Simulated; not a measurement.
# Zr10Sn6, a composed functional: a self-consistent calculation at fixed positions

Program: an electronic-structure code (development build), plane waves with its own PAW datasets. The cell is a known structure type with other elements put in, at an estimated volume. It was generated, and needn't be a real material.

## Input

Lengths are in Å, energies in eV and positions fractional. Keys for the starting density, mixing and convergence are left out.

```yaml
crystal:
  lattice:
    - [8.18107, 0.0, 0.0]
    - [-4.090535, 7.085016, 0.0]
    - [0.0, 0.0, 5.677318]
  atoms:
    - { symbol: Zr, position: [0.3333, 0.6667, 0.0] }
    - { symbol: Zr, position: [0.6666, 0.3333, 0.5] }
    - { symbol: Zr, position: [0.6667, 0.3333, 0.0] }
    - { symbol: Zr, position: [0.3334, 0.6667, 0.5] }
    - { symbol: Sn, position: [0.6, 0.0, 0.25] }
    - { symbol: Sn, position: [0.6, 0.6, 0.75] }
    - { symbol: Sn, position: [0.0, 0.6, 0.25] }
    - { symbol: Sn, position: [0.4, 0.0, 0.75] }
    - { symbol: Sn, position: [0.4, 0.4, 0.25] }
    - { symbol: Sn, position: [0.0, 0.4, 0.75] }
    - { symbol: Zr, position: [0.23, 0.0, 0.25] }
    - { symbol: Zr, position: [0.23, 0.23, 0.75] }
    - { symbol: Zr, position: [0.0, 0.23, 0.25] }
    - { symbol: Zr, position: [0.77, 0.0, 0.75] }
    - { symbol: Zr, position: [0.77, 0.77, 0.25] }
    - { symbol: Zr, position: [0.0, 0.77, 0.75] }
kpoints:
  mp_grid: { grid: [3, 3, 3], shift: [0.0, 0.0, 0.5] }
magnetization:
  spin_polarized: false
scf:
  occupations: { method: fermi_dirac, width: 0.0154 }
  lower_state_search: "off"
hamiltonian:
  pseudopotentials: { kind: paw }
  xc: { exchange: r2scan, correlation: pbe }
basis:
  ecutwfc: 500
```

## Result

- Free energy: -78183.4945 eV per cell, -4886.4684 eV per atom (its zero depends on the PAW datasets)
- Energy extrapolated to zero smearing: -78183.4895 eV per cell
- Valence electrons: 204
- k-points at the start of the run: 10
- Spin: not polarised

Electrons near each atom are the smooth valence density's integral over a sphere (radii in Å: Zr 1.40, Sn 1.40). The spheres may overlap, only waves up to 11 Å⁻¹ are summed, and the values aren't ionic charges.

| Atom | Electrons |
|---|---|
| Zr 1 | 10.29 |
| Zr 2 | 10.29 |
| Zr 3 | 10.29 |
| Zr 4 | 10.29 |
| Sn 5 | 12.68 |
| Sn 6 | 12.68 |
| Sn 7 | 12.68 |
| Sn 8 | 12.68 |
| Sn 9 | 12.68 |
| Sn 10 | 12.68 |
| Zr 11 | 9.98 |
| Zr 12 | 9.98 |
| Zr 13 | 9.98 |
| Zr 14 | 9.98 |
| Zr 15 | 9.98 |
| Zr 16 | 9.98 |

Long-wave Fourier components of the smooth valence density, as its integral over the cell times exp(-iG·r), in electrons:

| h k l | d, Å | Re | Im |
|---|---|---|---|
| 0 1 0 | 7.085 | -10.3 | 0.00 |
| 1 0 0 | 7.085 | -10.3 | 0.00 |
| 1 -1 0 | 7.085 | -10.3 | 0.00 |
| 1 1 0 | 4.090 | -6.10 | 0.00 |
| 1 -2 0 | 4.090 | -6.10 | 0.00 |
| 2 -1 0 | 4.090 | -6.10 | 0.00 |
| 0 2 0 | 3.542 | 2.56 | 0.00 |
| 2 0 0 | 3.542 | 2.57 | 0.00 |
| 2 -2 0 | 3.542 | 2.57 | 0.00 |
| 1 1 1 | 3.319 | 15.1 | 0.00 |
| 1 1 -1 | 3.319 | -15.1 | 0.00 |
| 1 -2 1 | 3.319 | 15.1 | 0.00 |
| 1 -2 -1 | 3.319 | -15.1 | 0.00 |
| 2 -1 1 | 3.319 | -15.1 | 0.00 |

This state isn't known to be the ground state.
